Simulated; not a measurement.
# Bi2Mn2O6, r2SCAN: a self-consistent calculation at fixed positions

Program: an electronic-structure code (development build), plane waves with its own PAW datasets. The cell is a known structure type with other elements put in, at an estimated volume. It was generated, and needn't be a real material.

## Input

Lengths are in Å, energies in eV and positions fractional. Keys for the starting density, mixing and convergence are left out.

```yaml
crystal:
  lattice:
    - [2.81642263, 4.87817844, 0.0]
    - [-2.81642263, 4.87817844, 0.0]
    - [0.0, -3.25211863, 4.67427716]
  atoms:
    - { symbol: Bi, position: [0.0, 0.0, 0.0] }
    - { symbol: Bi, position: [0.5, 0.5, 0.5] }
    - { symbol: Mn, position: [0.22125, 0.22125, 0.66375] }
    - { symbol: Mn, position: [0.72125, 0.72125, 0.16375] }
    - { symbol: O, position: [0.40118, 0.52208, 0.85924] }
    - { symbol: O, position: [0.93598, 0.40118, 0.85924] }
    - { symbol: O, position: [0.52208, 0.93598, 0.85924] }
    - { symbol: O, position: [0.43598, 0.02208, 0.35924] }
    - { symbol: O, position: [0.02208, 0.90118, 0.35924] }
    - { symbol: O, position: [0.90118, 0.43598, 0.35924] }
kpoints:
  mp_grid: { grid: [4, 4, 4], shift: [0.0, 0.0, 0.0] }
magnetization:
  spin_polarized: false
scf:
  occupations: { method: gaussian, width: 0.0148 }
  lower_state_search: "off"
hamiltonian:
  pseudopotentials: { kind: paw }
  xc: r2scan
basis:
  ecutwfc: 500
```

## Result

- Free energy: -36037.5346 eV per cell, -3603.7535 eV per atom (its zero depends on the PAW datasets)
- Energy extrapolated to zero smearing: -36037.5329 eV per cell
- Valence electrons: 96
- k-points at the start of the run: 13
- Spin: not polarised

Electrons near each atom are the smooth valence density's integral over a sphere (radii in Å: Bi 1.40, Mn 1.40, O 0.95). The spheres may overlap, only waves up to 11 Å⁻¹ are summed, and the values aren't ionic charges.

| Atom | Electrons |
|---|---|
| Bi 1 | 12.56 |
| Bi 2 | 12.56 |
| Mn 3 | 14.87 |
| Mn 4 | 14.87 |
| O 5 | 5.66 |
| O 6 | 5.66 |
| O 7 | 5.66 |
| O 8 | 5.66 |
| O 9 | 5.66 |
| O 10 | 5.66 |

Long-wave Fourier components of the smooth valence density, as the integral over the cell of the density times exp(-iG·r), in electrons:

| h k l | d, Å | Re | Im |
|---|---|---|---|
| 0 1 -1 | 4.004 | -8.45 | 15.0 |
| 1 1 0 | 4.004 | -8.45 | -15.0 |
| 1 0 -1 | 4.004 | -8.45 | 15.0 |
| 0 1 1 | 2.847 | 25.2 | 7.04 |
| 1 0 1 | 2.847 | 25.2 | 7.04 |
| 1 1 -2 | 2.847 | 25.2 | -7.04 |
| 1 2 -1 | 2.816 | 24.9 | 0.00 |
| 1 -1 0 | 2.816 | 24.9 | 0.00 |
| 2 1 -1 | 2.816 | 24.9 | 0.00 |
| 1 2 0 | 2.412 | -8.35 | 6.76 |
| 1 2 -2 | 2.412 | 8.35 | 6.76 |
| 2 1 0 | 2.412 | 8.35 | -6.76 |
| 2 1 -2 | 2.412 | -8.35 | -6.76 |
| 1 -1 1 | 2.412 | -8.35 | 6.76 |

This state isn't known to be the ground state. Spin polarisation was switched off, and a magnetic state may lie much lower.
